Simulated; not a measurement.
# HgF6Sn, a composed functional: a self-consistent calculation at fixed positions

Program: an electronic-structure code (development build), plane waves with its own PAW datasets. The cell is a known structure type with other elements put in, then strained and with its atoms displaced. It was generated, and needn't be a real material.

## Input

Lengths are in Å, energies in eV and positions fractional. Keys for the starting density, mixing and convergence are left out.

```yaml
crystal:
  lattice:
    - [5.191252, -0.017525, -0.005587]
    - [-2.610803, 4.551206, 0.046358]
    - [-2.605612, 1.567277, 4.635358]
  atoms:
    - { symbol: Hg, position: [0.505608, 0.495568, 0.528302] }
    - { symbol: F, position: [0.388874, 0.988585, 0.229297] }
    - { symbol: F, position: [0.986945, 0.181441, 0.228853] }
    - { symbol: F, position: [0.835623, 0.587823, 0.294083] }
    - { symbol: F, position: [0.597769, 0.004825, 0.77211] }
    - { symbol: F, position: [0.967023, 0.820765, 0.749412] }
    - { symbol: F, position: [0.189033, 0.419573, 0.749191] }
    - { symbol: Sn, position: [0.992767, 0.982853, 0.0204] }
kpoints:
  mp_grid: { grid: [4, 4, 4], shift: [0.0, 0.0, 0.0] }
magnetization:
  spin_polarized: false
scf:
  occupations: { method: fermi_dirac }
  lower_state_search: "off"
hamiltonian:
  pseudopotentials: { kind: paw }
  xc: { exchange: { slater: 0.83, b88: 0.17 }, correlation: pbe }
basis:
  ecutwfc: 420
```

## Result

- Free energy: -24092.1756 eV per cell, -3011.5220 eV per atom (its zero depends on the PAW datasets)
- Energy extrapolated to zero smearing: -24092.1756 eV per cell
- Valence electrons: 76
- k-points at the start of the run: 36
- Spin: not polarised

Electrons near each atom are the smooth valence density's integral over a sphere (radii in Å: Hg 1.40, F 0.96, Sn 1.40). The spheres may overlap, only waves up to 11 Å⁻¹ are summed, and the values aren't ionic charges.

| Atom | Electrons |
|---|---|
| Hg 1 | 18.23 |
| F 2 | 6.74 |
| F 3 | 6.68 |
| F 4 | 6.69 |
| F 5 | 6.70 |
| F 6 | 6.66 |
| F 7 | 6.64 |
| Sn 8 | 13.53 |

Long-wave Fourier components of the smooth valence density, as its integral over the cell times exp(-iG·r), in electrons:

| h k l | d, Å | Re | Im |
|---|---|---|---|
| 0 0 1 | 4.617 | -4.53 | 1.77 |
| 1 -1 -1 | 4.311 | 2.06 | -0.83 |
| 0 1 0 | 4.291 | 1.63 | 1.10 |
| 1 0 0 | 4.285 | 2.66 | 1.95 |
| 0 1 1 | 3.832 | 22.9 | -4.19 |
| 1 -1 0 | 3.766 | 20.4 | -0.85 |
| 1 0 -1 | 3.757 | 19.6 | 3.40 |
| 1 -1 -2 | 2.764 | 18.7 | 4.26 |
| 1 0 1 | 2.753 | 19.7 | -5.16 |
| 0 1 -1 | 2.729 | 25.0 | 2.94 |
| 1 -2 -1 | 2.623 | 6.53 | -0.87 |
| 1 1 0 | 2.608 | 5.85 | 1.88 |
| 2 -1 -1 | 2.596 | 3.63 | -0.73 |
| 0 1 2 | 2.386 | -10.7 | -0.40 |

This state isn't known to be the ground state.
